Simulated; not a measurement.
# Ca4O4, a composed functional: a self-consistent calculation at fixed positions

Program: an electronic-structure code (development build), plane waves with its own PAW datasets. The cell is strained, with displaced atoms. It was generated, and needn't be a real material.

## Input

Lengths are in Å, energies in eV and positions fractional. Keys for the starting density, mixing and convergence are left out.

```yaml
crystal:
  lattice:
    - [-2.429975, 0.004716, 2.442981]
    - [2.466183, -4.979263, 2.469757]
    - [2.435989, 4.958501, 2.458427]
  atoms:
    - { symbol: Ca, position: [0.99313, 0.00374, 0.012034] }
    - { symbol: Ca, position: [0.001516, 0.492373, 0.497719] }
    - { symbol: Ca, position: [0.480302, 0.996701, 0.507889] }
    - { symbol: Ca, position: [0.498767, 0.500028, 0.001219] }
    - { symbol: O, position: [0.000409, 0.250815, 0.747928] }
    - { symbol: O, position: [0.000439, 0.749909, 0.247416] }
    - { symbol: O, position: [0.500268, 0.251381, 0.24585] }
    - { symbol: O, position: [0.485969, 0.758193, 0.757874] }
kpoints:
  mp_grid: { grid: [5, 3, 3], shift: [0.0, 0.0, 0.0] }
magnetization:
  spin_polarized: false
scf:
  occupations: { method: tetrahedron }
  lower_state_search: "off"
hamiltonian:
  pseudopotentials: { kind: paw }
  xc: { exchange: rpbe, correlation: pbe }
basis:
  ecutwfc: 420
```

## Result

- Free energy: -9574.6429 eV per cell, -1196.8304 eV per atom (its zero depends on the PAW datasets)
- Valence electrons: 64
- k-points at the start of the run: 23
- Spin: not polarised

Electrons near each atom are the smooth valence density's integral over a sphere (radii in Å: Ca 1.40, O 0.95). The spheres may overlap, only waves up to 11 Å⁻¹ are summed, and the values aren't ionic charges.

| Atom | Electrons |
|---|---|
| Ca 1 | 8.58 |
| Ca 2 | 8.55 |
| Ca 3 | 8.56 |
| Ca 4 | 8.57 |
| O 5 | 5.65 |
| O 6 | 5.65 |
| O 7 | 5.66 |
| O 8 | 5.64 |

Long-wave Fourier components of the smooth valence density, as its integral over the cell times exp(-iG·r), in electrons:

| h k l | d, Å | Re | Im |
|---|---|---|---|
| 0 1 0 | 5.712 | 0.23 | -0.40 |
| 0 0 1 | 5.680 | 0.46 | -0.38 |
| 0 1 -1 | 4.969 | 0.00 | 0.04 |
| 0 1 1 | 3.475 | -0.02 | 0.55 |
| 1 0 0 | 3.446 | 0.06 | -1.08 |
| 0 2 -1 | 2.997 | 0.13 | -0.78 |
| 0 1 -2 | 2.983 | 0.42 | 1.20 |
| 1 1 0 | 2.954 | 0.26 | -0.86 |
| 1 0 1 | 2.954 | 0.07 | 0.21 |
| 1 -1 0 | 2.947 | -0.60 | 0.11 |
| 1 0 -1 | 2.938 | -0.86 | 1.62 |
| 0 2 0 | 2.856 | 3.92 | 1.07 |
| 0 0 2 | 2.840 | 3.86 | -1.34 |
| 1 -1 1 | 2.835 | 3.92 | -0.67 |

This state isn't known to be the ground state.
